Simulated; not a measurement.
# TiCl2, r2SCAN0: a self-consistent calculation at fixed positions

Program: an electronic-structure code (development build), plane waves with its own PAW datasets. The system is an isolated atom, molecule or cluster in a periodic box.

## Input

Lengths are in Å, energies in eV and positions fractional. Keys for the starting density, mixing and convergence are left out.

```yaml
crystal:
  lattice:
    - [11.087497, 0.0, 0.0]
    - [0.0, 11.741485, 0.0]
    - [0.0, 0.0, 13.458531]
  atoms:
    - { symbol: Ti, position: [0.451483204, 0.426336076, 0.546828855], spin: 1 }
    - { symbol: Cl, position: [0.548516796, 0.573663924, 0.6280561] }
    - { symbol: Cl, position: [0.456908321, 0.460272349, 0.3719439] }
kpoints:
  mp_grid: { grid: [1, 1, 1], shift: [0, 0, 0] }
magnetization:
  spin_polarized: true
scf:
  occupations: { method: fermi_dirac, width: 0.0249 }
hamiltonian:
  pseudopotentials: { kind: paw }
  xc: r2scan0
basis:
  ecutwfc: 500
```

## Result

- Free energy: -4672.5706 eV per cell, -1557.5235 eV per atom (its zero depends on the PAW datasets)
- Valence electrons: 26
- k-points at the start of the run: 1
- Spin: collinear
- Total spin moment of the cell: about 2.0 μB

Electrons near each atom are the smooth valence density's integral over a sphere (radii in Å: Ti 1.40, Cl 1.28). The spheres may overlap, only waves up to 11 Å⁻¹ are summed, and the values aren't ionic charges. The spin moments are the program's own, from other spheres that don't overlap.

| Atom | Electrons | Spin moment, μB |
|---|---|---|
| Ti 1 | 10.57 | 1.40 |
| Cl 2 | 6.23 | -0.03 |
| Cl 3 | 6.20 | -0.03 |

Long-wave Fourier components of the smooth valence density, as its integral over the cell times exp(-iG·r), in electrons:

| h k l | d, Å | Re | Im |
|---|---|---|---|
| 0 0 1 | 13.459 | -20.3 | 3.12 |
| 0 1 0 | 11.742 | -22.9 | -3.41 |
| 1 0 0 | 11.088 | -23.7 | -2.99 |
| 0 1 1 | 8.848 | 15.8 | 1.16 |
| 0 1 -1 | 8.848 | 19.9 | 5.93 |
| 1 0 1 | 8.557 | 16.7 | 0.01 |
| 1 0 -1 | 8.557 | 20.4 | 5.69 |
| 1 1 0 | 8.061 | 18.2 | 5.92 |
| 1 -1 0 | 8.061 | 23.5 | -0.44 |
| 1 1 1 | 6.916 | -10.7 | -4.36 |
| 1 1 -1 | 6.916 | -17.7 | -7.39 |
| 1 -1 1 | 6.916 | -18.6 | 3.55 |
| 1 -1 -1 | 6.916 | -18.3 | -2.10 |
| 0 0 2 | 6.729 | 8.02 | -5.51 |

This state isn't known to be the ground state.
